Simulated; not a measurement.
# Ni5Y, a composed functional: a self-consistent calculation at fixed positions

Program: an electronic-structure code (development build), plane waves with its own PAW datasets. The cell is a known structure type with other elements put in, at an estimated volume. It was generated, and needn't be a real material.

## Input

Lengths are in Å, energies in eV and positions fractional. Keys for the starting density, mixing and convergence are left out.

```yaml
crystal:
  lattice:
    - [4.88704468, 0.0, 0.0]
    - [-2.44352234, 4.23230565, 0.0]
    - [0.0, 0.0, 3.96015699]
  atoms:
    - { symbol: Ni, position: [0.3333, 0.6667, 0.0], spin: 2.0 }
    - { symbol: Ni, position: [0.6666, 0.3333, 0.0], spin: 2.0 }
    - { symbol: Ni, position: [0.5, 0.0, 0.5], spin: 2.0 }
    - { symbol: Ni, position: [0.5, 0.5, 0.5], spin: 2.0 }
    - { symbol: Ni, position: [0.0, 0.5, 0.5], spin: 2.0 }
    - { symbol: "Y", position: [0.0, 0.0, 0.0] }
kpoints:
  mp_grid: { grid: [4, 4, 5], shift: [0, 0, 0] }
magnetization:
  spin_polarized: true
scf:
  occupations: { method: fermi_dirac }
hamiltonian:
  pseudopotentials: { kind: paw }
  xc: { preset: r2scan0, exx: 0.211 }
basis:
  ecutwfc: 500
```

## Result

- Free energy: -33074.6957 eV per cell, -5512.4493 eV per atom (its zero depends on the PAW datasets)
- Energy extrapolated to zero smearing: -33074.6835 eV per cell
- Valence electrons: 101
- k-points at the start of the run: 21
- Spin: collinear
- Total spin moment of the cell: about 2.8 μB

Electrons near each atom are the smooth valence density's integral over a sphere (radii in Å: Ni 1.38, Y 1.40). The spheres may overlap, only waves up to 11 Å⁻¹ are summed, and the values aren't ionic charges. The spin moments are the program's own, from other spheres that don't overlap.

| Atom | Electrons | Spin moment, μB |
|---|---|---|
| Ni 1 | 17.93 | 0.78 |
| Ni 2 | 17.93 | 0.78 |
| Ni 3 | 17.92 | 0.85 |
| Ni 4 | 17.92 | 0.94 |
| Ni 5 | 17.98 | 0.59 |
| Y 6 | 8.87 | -0.20 |

Long-wave Fourier components of the smooth valence density, as its integral over the cell times exp(-iG·r), in electrons:

| h k l | d, Å | Re | Im |
|---|---|---|---|
| 0 1 0 | 4.232 | -23.9 | 0.00 |
| 1 0 0 | 4.232 | -23.8 | 0.00 |
| 1 -1 0 | 4.232 | -23.9 | 0.00 |
| 0 0 1 | 3.960 | -8.31 | 0.00 |
| 0 1 1 | 2.892 | 5.01 | 0.00 |
| 0 1 -1 | 2.892 | 4.99 | 0.00 |
| 1 0 1 | 2.892 | 4.95 | 0.00 |
| 1 0 -1 | 2.892 | 4.93 | 0.00 |
| 1 -1 1 | 2.892 | 5.02 | 0.00 |
| 1 -1 -1 | 2.892 | 5.03 | 0.00 |
| 1 1 0 | 2.443 | 15.9 | 0.01 |
| 1 -2 0 | 2.443 | 16.0 | 0.01 |
| 2 -1 0 | 2.443 | 16.0 | 0.02 |
| 0 2 0 | 2.116 | 25.0 | 0.00 |

This state isn't known to be the ground state.
